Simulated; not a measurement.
# Sn2Na2Ru2, PBE +U with spin-orbit coupling: a self-consistent calculation at fixed positions

Program: an electronic-structure code (development build), plane waves with its own PAW datasets. The cell is a known structure type with other elements put in, at an estimated volume. It was generated, and needn't be a real material.

## Input

Lengths are in Å, energies in eV and positions fractional. Keys for the starting density, mixing and convergence are left out.

```yaml
crystal:
  lattice:
    - [1.710934, 2.96342, 0.0]
    - [-1.710934, 2.96342, 0.0]
    - [0.0, 0.0, 11.190368]
  atoms:
    - { symbol: Sn, position: [0.0, 0.0, 4.0e-05] }
    - { symbol: Sn, position: [0.0, 0.0, 0.50004] }
    - { symbol: Na, position: [0.3333, 0.3334, 0.2466] }
    - { symbol: Na, position: [0.6666, 0.6667, 0.7466] }
    - { symbol: Ru, position: [0.6667, 0.6666, 0.098] }
    - { symbol: Ru, position: [0.3334, 0.3333, 0.598] }
kpoints:
  mp_grid: { grid: [6, 6, 2], shift: [0.0, 0.0, 0.5] }
magnetization:
  noncollinear: true
  spin_orbit: true
scf:
  occupations: { method: fermi_dirac }
hamiltonian:
  pseudopotentials: { kind: paw_fr }
  xc: pbe
  hubbard:
    projectors: all-electron-ortho-atomic
    sites: [{ species: Ru, l: d, u_eff: 7.72 }]
basis:
  ecutwfc: 420
```

## Result

- Free energy: -26766.9747 eV per cell, -4461.1624 eV per atom (its zero depends on the PAW datasets)
- Energy extrapolated to zero smearing: -26766.9434 eV per cell
- Valence electrons: 78
- k-points at the start of the run: 21
- Spin: spinor wavefunctions, with every site's spin moment under 0.01 μB

Electrons near each atom are the smooth valence density's integral over a sphere (radii in Å: Sn 1.40, Na 1.40, Ru 1.40). The spheres may overlap, only waves up to 11 Å⁻¹ are summed, and the values aren't ionic charges.

| Atom | Electrons |
|---|---|
| Sn 1 | 13.01 |
| Sn 2 | 13.01 |
| Na 3 | 8.59 |
| Na 4 | 8.59 |
| Ru 5 | 16.15 |
| Ru 6 | 16.15 |

Eigenvalues of the Hubbard occupation matrices (spin and orbital together):

- Ru 5 4d: 0.81 0.81 0.85 0.85 0.86 0.86 0.88 0.88 0.89 0.89
- Ru 6 4d: 0.81 0.81 0.85 0.85 0.86 0.86 0.88 0.88 0.89 0.89

Long-wave Fourier components of the smooth valence density, as its integral over the cell times exp(-iG·r), in electrons:

| h k l | d, Å | Re | Im |
|---|---|---|---|
| 0 0 2 | 5.595 | 16.6 | -27.1 |
| 0 1 0 | 2.963 | -0.39 | 0.00 |
| 1 0 0 | 2.963 | -0.39 | 0.00 |
| 1 1 0 | 2.963 | -0.38 | 0.00 |
| 1 0 1 | 2.865 | -1.83 | 13.3 |
| 1 0 -1 | 2.865 | 1.83 | 13.3 |
| 0 1 1 | 2.865 | -1.83 | 13.3 |
| 0 1 -1 | 2.865 | 1.83 | 13.3 |
| 1 1 1 | 2.865 | 1.83 | -13.3 |
| 1 1 -1 | 2.865 | -1.83 | -13.3 |
| 0 0 4 | 2.798 | 13.9 | -10.6 |
| 1 0 2 | 2.619 | 17.6 | 8.36 |
| 1 0 -2 | 2.619 | 17.6 | -8.36 |
| 0 1 2 | 2.619 | 17.6 | 8.36 |

A later search on this cell and these settings reached a lower state, so the state above isn't the ground state.
